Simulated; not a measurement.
# CaO, a composed functional: a self-consistent calculation at fixed positions

Program: an electronic-structure code (development build), plane waves with its own PAW datasets. The cell matches entry 9006734 of the Crystallography Open Database, at 1.020 times its volume per atom.

## Input

Lengths are in Å, energies in eV and positions fractional. Keys for the starting density, mixing and convergence are left out.

```yaml
crystal:
  lattice:
    - [0.0, 2.47372271, 2.47372271]
    - [2.47372271, 0.0, 2.47372271]
    - [2.47372271, 2.47372271, 0.0]
  atoms:
    - { symbol: Ca, position: [0.0, 0.0, 0.0] }
    - { symbol: O, position: [0.5, 0.5, 0.5] }
kpoints:
  mp_grid: { grid: [6, 6, 6], shift: [0.0, 0.0, 0.0] }
magnetization:
  spin_polarized: false
scf:
  occupations: { method: cold, width: 0.0487 }
  lower_state_search: "off"
hamiltonian:
  pseudopotentials: { kind: paw }
  xc: { exchange: { pbe: 0.5, b88: 0.5 }, correlation: lda }
basis:
  ecutwfc: 420
```

## Result

- Free energy: -2420.1121 eV per cell, -1210.0561 eV per atom (its zero depends on the PAW datasets)
- Energy extrapolated to zero smearing: -2420.1121 eV per cell
- Valence electrons: 16
- k-points at the start of the run: 16
- Spin: not polarised

Electrons near each atom are the smooth valence density's integral over a sphere (radii in Å: Ca 1.40, O 0.95). The spheres may overlap, only waves up to 11 Å⁻¹ are summed, and the values aren't ionic charges.

| Atom | Electrons |
|---|---|
| Ca 1 | 8.54 |
| O 2 | 5.67 |

Long-wave Fourier components of the smooth valence density, as its integral over the cell times exp(-iG·r), in electrons:

| h k l | d, Å | Re | Im |
|---|---|---|---|
| 0 0 1 | 2.856 | 0.97 | 0.00 |
| 0 1 0 | 2.856 | 0.97 | 0.00 |
| 1 0 0 | 2.856 | 0.97 | 0.00 |
| 1 1 1 | 2.856 | 0.97 | 0.00 |
| 0 1 1 | 2.474 | 8.72 | 0.00 |
| 1 0 1 | 2.474 | 8.72 | 0.00 |
| 1 1 0 | 2.474 | 8.72 | 0.00 |
| 0 1 -1 | 1.749 | 5.25 | 0.00 |
| 1 0 -1 | 1.749 | 5.25 | 0.00 |
| 1 1 2 | 1.749 | 5.25 | 0.00 |
| 1 -1 0 | 1.749 | 5.25 | 0.00 |
| 1 2 1 | 1.749 | 5.25 | 0.00 |
| 2 1 1 | 1.749 | 5.25 | 0.00 |
| 0 1 2 | 1.492 | 0.26 | 0.00 |

This state isn't known to be the ground state.
